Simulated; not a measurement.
# Ba2CaMoO6, HSE06: a self-consistent calculation at fixed positions

Program: an electronic-structure code (development build), plane waves with its own PAW datasets. The cell is strained, with displaced atoms. It was generated, and needn't be a real material.

## Input

Lengths are in Å, energies in eV and positions fractional. Keys for the starting density, mixing and convergence are left out.

```yaml
crystal:
  lattice:
    - [-0.00268, 4.205894, 4.200728]
    - [4.204694, -0.003261, 4.201309]
    - [4.202246, 4.204027, -0.000813]
  atoms:
    - { symbol: Ba, position: [0.24882, 0.273766, 0.220417] }
    - { symbol: Ba, position: [0.764468, 0.754599, 0.751362] }
    - { symbol: Ca, position: [0.00158, 0.980467, 0.026843] }
    - { symbol: Mo, position: [0.480889, 0.476529, 0.518577] }
    - { symbol: O, position: [0.735574, 0.25102, 0.264107] }
    - { symbol: O, position: [0.300889, 0.728328, 0.241574] }
    - { symbol: O, position: [0.273232, 0.747205, 0.737443] }
    - { symbol: O, position: [0.756129, 0.279656, 0.702485] }
    - { symbol: O, position: [0.295154, 0.2671, 0.730667] }
    - { symbol: O, position: [0.718876, 0.714791, 0.285166] }
kpoints:
  mp_grid: { grid: [2, 2, 2], shift: [0, 0, 0] }
magnetization:
  spin_polarized: false
scf:
  occupations: { method: gaussian, width: 0.1221 }
hamiltonian:
  pseudopotentials: { kind: paw }
  xc: hse06
basis:
  ecutwfc: 420
```

## Result

The hybrid ran on the mesh above. Its free energy and density were then corrected to a 4×4×4 mesh, by adding the change that a PBE run showed between the two meshes.

- Free energy: -22097.7453 eV per cell, -2209.7745 eV per atom (its zero depends on the PAW datasets)
- Valence electrons: 80
- k-points at the start of the run: 8
- Spin: not polarised

Electrons near each atom are the smooth valence density's integral over a sphere (radii in Å: Ba 1.40, Ca 1.40, Mo 1.40, O 0.95). The spheres may overlap, only waves up to 11 Å⁻¹ are summed, and the values aren't ionic charges.

| Atom | Electrons |
|---|---|
| Ba 1 | 7.34 |
| Ba 2 | 7.34 |
| Ca 3 | 8.84 |
| Mo 4 | 13.87 |
| O 5 | 5.72 |
| O 6 | 5.74 |
| O 7 | 5.68 |
| O 8 | 5.70 |
| O 9 | 5.94 |
| O 10 | 5.72 |

Long-wave Fourier components of the smooth valence density, as its integral over the cell times exp(-iG·r), in electrons:

| h k l | d, Å | Re | Im |
|---|---|---|---|
| 0 1 0 | 4.857 | -7.23 | -0.40 |
| 1 0 0 | 4.856 | -7.60 | -0.72 |
| 0 0 1 | 4.853 | -5.80 | -0.27 |
| 1 1 1 | 4.852 | -7.21 | -1.59 |
| 1 0 1 | 4.207 | 16.8 | -3.06 |
| 0 1 1 | 4.205 | 16.3 | 1.65 |
| 1 1 0 | 4.201 | 16.9 | 2.25 |
| 1 -1 0 | 2.976 | 11.0 | 0.09 |
| 0 1 -1 | 2.973 | 11.0 | 3.29 |
| 2 1 1 | 2.972 | 11.7 | 3.01 |
| 1 0 -1 | 2.972 | 10.6 | -1.28 |
| 1 1 2 | 2.972 | 10.6 | -2.49 |
| 1 2 1 | 2.972 | 10.9 | 1.20 |
| 1 -1 1 | 2.537 | 1.74 | -0.20 |

This state isn't known to be the ground state.
